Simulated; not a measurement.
# NaO3Fe2, PBE +U: a self-consistent calculation at fixed positions

Program: an electronic-structure code (development build), plane waves with its own PAW datasets. The cell is strained, with displaced atoms. It was generated, and needn't be a real material.

## Input

Lengths are in Å, energies in eV and positions fractional. Keys for the starting density, mixing and convergence are left out.

```yaml
crystal:
  lattice:
    - [2.981219, -0.053055, -0.119368]
    - [-1.536556, 2.746948, 0.041783]
    - [-0.304707, -0.052763, 7.716702]
  atoms:
    - { symbol: Na, position: [0.049389, 0.02761, 0.496711] }
    - { symbol: O, position: [0.363645, 0.660027, 0.676427] }
    - { symbol: O, position: [0.643891, 0.313968, 0.339863] }
    - { symbol: O, position: [0.98506, 0.977967, 0.99866] }
    - { symbol: Fe, position: [0.327032, 0.654917, 0.163142], spin: 4.0 }
    - { symbol: Fe, position: [0.639324, 0.308711, 0.85226], spin: 4.0 }
kpoints:
  mp_grid: { grid: [7, 7, 3], shift: [0.5, 0.5, 0.5] }
magnetization:
  spin_polarized: true
scf:
  occupations: { method: methfessel_paxton, width: 0.2536 }
hamiltonian:
  pseudopotentials: { kind: paw }
  xc: pbe
  hubbard:
    sites: [{ species: Fe, l: d, u_eff: 1.67 }]
    projectors: all-electron-ortho-atomic
basis:
  ecutwfc: 420
```

## Result

- Free energy: -12146.5538 eV per cell, -2024.4256 eV per atom (its zero depends on the PAW datasets)
- Energy extrapolated to zero smearing: -12146.5564 eV per cell
- Valence electrons: 59
- k-points at the start of the run: 74
- Spin: collinear
- Total spin moment of the cell: about 9.0 μB

Electrons near each atom are the smooth valence density's integral over a sphere (radii in Å: Na 1.40, O 0.95, Fe 1.40). The spheres may overlap, only waves up to 11 Å⁻¹ are summed, and the values aren't ionic charges. The spin moments are the program's own, from other spheres that don't overlap.

| Atom | Electrons | Spin moment, μB |
|---|---|---|
| Na 1 | 8.95 | 0.01 |
| O 2 | 5.58 | 0.45 |
| O 3 | 5.60 | 0.38 |
| O 4 | 5.73 | 0.32 |
| Fe 5 | 15.27 | 3.59 |
| Fe 6 | 15.40 | 3.64 |

Long-wave Fourier components of the smooth valence density, as its integral over the cell times exp(-iG·r), in electrons:

| h k l | d, Å | Re | Im |
|---|---|---|---|
| 0 0 1 | 7.698 | 8.24 | -0.65 |
| 0 0 2 | 3.849 | -2.30 | 1.83 |
| 0 1 0 | 2.719 | -3.26 | -1.97 |
| 1 -1 0 | 2.648 | -2.79 | -0.62 |
| 0 1 -1 | 2.576 | -14.4 | -0.52 |
| 1 0 0 | 2.570 | -6.50 | -2.59 |
| 0 0 3 | 2.566 | -14.1 | 1.38 |
| 1 -1 -1 | 2.555 | -14.6 | -0.48 |
| 0 1 1 | 2.551 | 3.07 | 2.05 |
| 1 0 -1 | 2.496 | 2.73 | 3.42 |
| 1 -1 1 | 2.457 | 2.24 | 0.81 |
| 1 0 1 | 2.384 | -14.2 | 0.44 |
| 1 -1 -2 | 2.249 | -6.76 | -2.32 |
| 0 1 -2 | 2.237 | -6.20 | -4.02 |

This state isn't known to be the ground state.
